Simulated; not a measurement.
# Hg3Sr3O6, a composed functional: a self-consistent calculation at fixed positions

Program: an electronic-structure code (development build), plane waves with its own PAW datasets. The cell is a known structure type with other elements put in, at an estimated volume, with no exact symmetry. It was generated, and needn't be a real material.

## Input

Lengths are in Å, energies in eV and positions fractional. Keys for the starting density, mixing and convergence are left out.

```yaml
crystal:
  lattice:
    - [3.81249034, -0.0005405, -0.00293818]
    - [-1.90671297, 3.28632887, -0.00800127]
    - [-0.01455652, -0.05417579, 18.8496153]
  atoms:
    - { symbol: Hg, position: [0.374533, 0.994602, 0.66443] }
    - { symbol: Hg, position: [0.002135, 0.375279, 0.335066] }
    - { symbol: Hg, position: [0.636867, 0.639654, 0.997289] }
    - { symbol: Sr, position: [0.370942, 0.995059, 0.164853] }
    - { symbol: Sr, position: [0.986921, 0.361332, 0.835178] }
    - { symbol: Sr, position: [0.630609, 0.628645, 0.499616] }
    - { symbol: O, position: [0.629255, 0.641852, 0.10464] }
    - { symbol: O, position: [0.378333, 0.01955, 0.767804] }
    - { symbol: O, position: [0.990908, 0.374773, 0.436686] }
    - { symbol: O, position: [0.6459, 0.648349, 0.895364] }
    - { symbol: O, position: [0.008424, 0.369703, 0.230106] }
    - { symbol: O, position: [0.38111, 0.007092, 0.566084] }
kpoints:
  mp_grid: { grid: [6, 6, 1], shift: [0.0, 0.0, 0.5] }
magnetization:
  spin_polarized: false
scf:
  occupations: { method: gaussian, width: 0.0211 }
  lower_state_search: "off"
hamiltonian:
  pseudopotentials: { kind: paw }
  xc: { exchange: { pbe: 0.71, rpbe: 0.29 }, correlation: pbesol }
basis:
  ecutwfc: 420
```

## Result

- Free energy: -55581.7638 eV per cell, -4631.8137 eV per atom (its zero depends on the PAW datasets)
- Energy extrapolated to zero smearing: -55581.7638 eV per cell
- Valence electrons: 126
- k-points at the start of the run: 20
- Spin: not polarised

Electrons near each atom are the smooth valence density's integral over a sphere (radii in Å: Hg 1.40, Sr 1.40, O 0.95). The spheres may overlap, only waves up to 11 Å⁻¹ are summed, and the values aren't ionic charges.

| Atom | Electrons |
|---|---|
| Hg 1 | 19.05 |
| Hg 2 | 18.91 |
| Hg 3 | 18.85 |
| Sr 4 | 8.18 |
| Sr 5 | 8.16 |
| Sr 6 | 8.17 |
| O 7 | 5.64 |
| O 8 | 5.67 |
| O 9 | 5.70 |
| O 10 | 5.70 |
| O 11 | 5.65 |
| O 12 | 5.74 |

Long-wave Fourier components of the smooth valence density, as the integral over the cell of the density times exp(-iG·r), in electrons:

| h k l | d, Å | Re | Im |
|---|---|---|---|
| 0 0 1 | 18.849 | -0.34 | 0.38 |
| 0 0 2 | 9.425 | 0.73 | 0.31 |
| 0 0 3 | 6.283 | 16.2 | 1.01 |
| 0 0 4 | 4.712 | -2.33 | 1.32 |
| 0 0 5 | 3.770 | 1.08 | 1.05 |
| 1 -1 0 | 3.298 | -11.4 | 0.80 |
| 1 0 0 | 3.297 | -10.4 | 1.65 |
| 0 1 0 | 3.286 | -9.36 | 1.12 |
| 1 0 -1 | 3.250 | -20.6 | 40.8 |
| 1 -1 1 | 3.250 | 46.9 | 0.70 |
| 1 -1 -1 | 3.248 | 7.47 | 0.70 |
| 1 0 1 | 3.246 | -3.74 | -5.75 |
| 0 1 -1 | 3.240 | -2.49 | -5.45 |
| 0 1 1 | 3.234 | -20.9 | 41.0 |

This state isn't known to be the ground state.
